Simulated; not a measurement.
# DySi2Os2, BLYP: a self-consistent calculation at fixed positions

Program: an electronic-structure code (development build), plane waves with its own PAW datasets. The cell is a known structure type with other elements put in, at an estimated volume. It was generated, and needn't be a real material.

## Input

Lengths are in Å, energies in eV and positions fractional. Keys for the starting density, mixing and convergence are left out.

```yaml
crystal:
  lattice:
    - [0.0, 4.153575, 0.0]
    - [4.153575, 0.0, 0.0]
    - [2.076788, 2.076788, -4.857443]
  atoms:
    - { symbol: Dy, position: [0.0, 0.0, 0.0] }
    - { symbol: Si, position: [0.3726, 0.3726, 0.2548] }
    - { symbol: Si, position: [0.6274, 0.6274, 0.7452] }
    - { symbol: Os, position: [0.75, 0.25, 0.5] }
    - { symbol: Os, position: [0.25, 0.75, 0.5] }
kpoints:
  mp_grid: { grid: [5, 5, 4], shift: [0.5, 0.5, 0.0] }
magnetization:
  spin_polarized: false
scf:
  occupations: { method: fermi_dirac }
  lower_state_search: "off"
hamiltonian:
  pseudopotentials: { kind: paw }
  xc: blyp
basis:
  ecutwfc: 420
```

## Result

- Free energy: -34724.4974 eV per cell, -6944.8995 eV per atom (its zero depends on the PAW datasets)
- Energy extrapolated to zero smearing: -34724.1178 eV per cell
- Valence electrons: 60
- k-points at the start of the run: 33
- Spin: not polarised

Electrons near each atom are the smooth valence density's integral over a sphere (radii in Å: Dy 1.40, Si 1.40, Os 1.40). The spheres may overlap, only waves up to 11 Å⁻¹ are summed, and the values aren't ionic charges.

| Atom | Electrons |
|---|---|
| Dy 1 | 17.93 |
| Si 2 | 4.14 |
| Si 3 | 4.14 |
| Os 4 | 15.17 |
| Os 5 | 15.17 |

Long-wave Fourier components of the smooth valence density, as its integral over the cell times exp(-iG·r), in electrons:

| h k l | d, Å | Re | Im |
|---|---|---|---|
| 0 0 1 | 4.857 | -9.46 | 0.00 |
| 0 1 0 | 3.819 | 12.1 | 0.00 |
| 0 1 1 | 3.819 | 12.1 | 0.00 |
| 1 0 0 | 3.819 | 12.1 | 0.00 |
| 1 0 1 | 3.819 | 12.1 | 0.00 |
| 1 1 1 | 2.937 | -3.28 | 0.00 |
| 1 -1 0 | 2.937 | -3.28 | 0.00 |
| 0 1 2 | 2.554 | 12.1 | 0.00 |
| 0 1 -1 | 2.554 | 12.1 | 0.00 |
| 1 0 2 | 2.554 | 12.1 | 0.00 |
| 1 0 -1 | 2.554 | 12.1 | 0.00 |
| 1 1 0 | 2.513 | 25.7 | 0.00 |
| 1 1 2 | 2.513 | 25.7 | 0.00 |
| 1 -1 1 | 2.513 | 25.7 | 0.00 |

A later search on this cell and these settings reached a state 1.5 meV per atom lower, so the state above isn't the ground state.
